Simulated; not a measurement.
# RePd2F6, B3LYP: a self-consistent calculation at fixed positions

Program: an electronic-structure code (development build), plane waves with its own PAW datasets. The cell is a known structure type with other elements put in, at an estimated volume. It was generated, and needn't be a real material.

## Input

Lengths are in Å, energies in eV and positions fractional. Keys for the starting density, mixing and convergence are left out.

```yaml
crystal:
  lattice:
    - [3.153777, 5.462499, 0.0]
    - [-3.153777, 5.462499, 0.0]
    - [0.0, 0.0, 4.907623]
  atoms:
    - { symbol: Re, position: [0.0, 0.0, 0.0] }
    - { symbol: Pd, position: [0.6667, 0.6666, 0.703] }
    - { symbol: Pd, position: [0.3333, 0.3334, 0.297] }
    - { symbol: F, position: [0.3126, 0.8437, 0.2324] }
    - { symbol: F, position: [0.8437, 0.3126, 0.2324] }
    - { symbol: F, position: [0.8437, 0.8437, 0.2324] }
    - { symbol: F, position: [0.1563, 0.1563, 0.7676] }
    - { symbol: F, position: [0.1563, 0.6874, 0.7676] }
    - { symbol: F, position: [0.6874, 0.1563, 0.7676] }
kpoints:
  mp_grid: { grid: [2, 2, 3], shift: [0, 0, 0] }
magnetization:
  spin_polarized: false
scf:
  occupations: { method: fermi_dirac, width: 0.0605 }
hamiltonian:
  pseudopotentials: { kind: paw }
  xc: b3lyp
basis:
  ecutwfc: 420
```

## Result

The hybrid ran on the mesh above. Its free energy and density were then corrected to a 4×4×4 mesh, by adding the change that a BLYP run showed between the two meshes.

- Free energy: -29708.5912 eV per cell, -3300.9546 eV per atom (its zero depends on the PAW datasets)
- Valence electrons: 93
- k-points at the start of the run: 6
- Spin: not polarised

Electrons near each atom are the smooth valence density's integral over a sphere (radii in Å: Re 1.40, Pd 1.40, F 0.96). The spheres may overlap, only waves up to 11 Å⁻¹ are summed, and the values aren't ionic charges.

| Atom | Electrons |
|---|---|
| Re 1 | 13.25 |
| Pd 2 | 16.75 |
| Pd 3 | 16.75 |
| F 4 | 6.65 |
| F 5 | 6.65 |
| F 6 | 6.65 |
| F 7 | 6.65 |
| F 8 | 6.65 |
| F 9 | 6.65 |

Long-wave Fourier components of the smooth valence density, as its integral over the cell times exp(-iG·r), in electrons:

| h k l | d, Å | Re | Im |
|---|---|---|---|
| 0 1 0 | 5.463 | 5.80 | 0.00 |
| 1 0 0 | 5.463 | 5.80 | 0.00 |
| 1 1 0 | 5.463 | 5.80 | 0.00 |
| 0 0 1 | 4.908 | 6.61 | 0.00 |
| 0 1 1 | 3.651 | 0.86 | 0.00 |
| 0 1 -1 | 3.651 | 27.3 | 0.00 |
| 1 0 1 | 3.651 | 0.80 | 0.00 |
| 1 0 -1 | 3.651 | 27.2 | 0.00 |
| 1 1 1 | 3.651 | 27.2 | 0.00 |
| 1 1 -1 | 3.651 | 0.80 | 0.00 |
| 1 -1 0 | 3.154 | 21.8 | 0.00 |
| 1 2 0 | 3.154 | 21.8 | 0.00 |
| 2 1 0 | 3.154 | 22.0 | 0.00 |
| 0 2 0 | 2.731 | -18.7 | 0.00 |

This state isn't known to be the ground state.
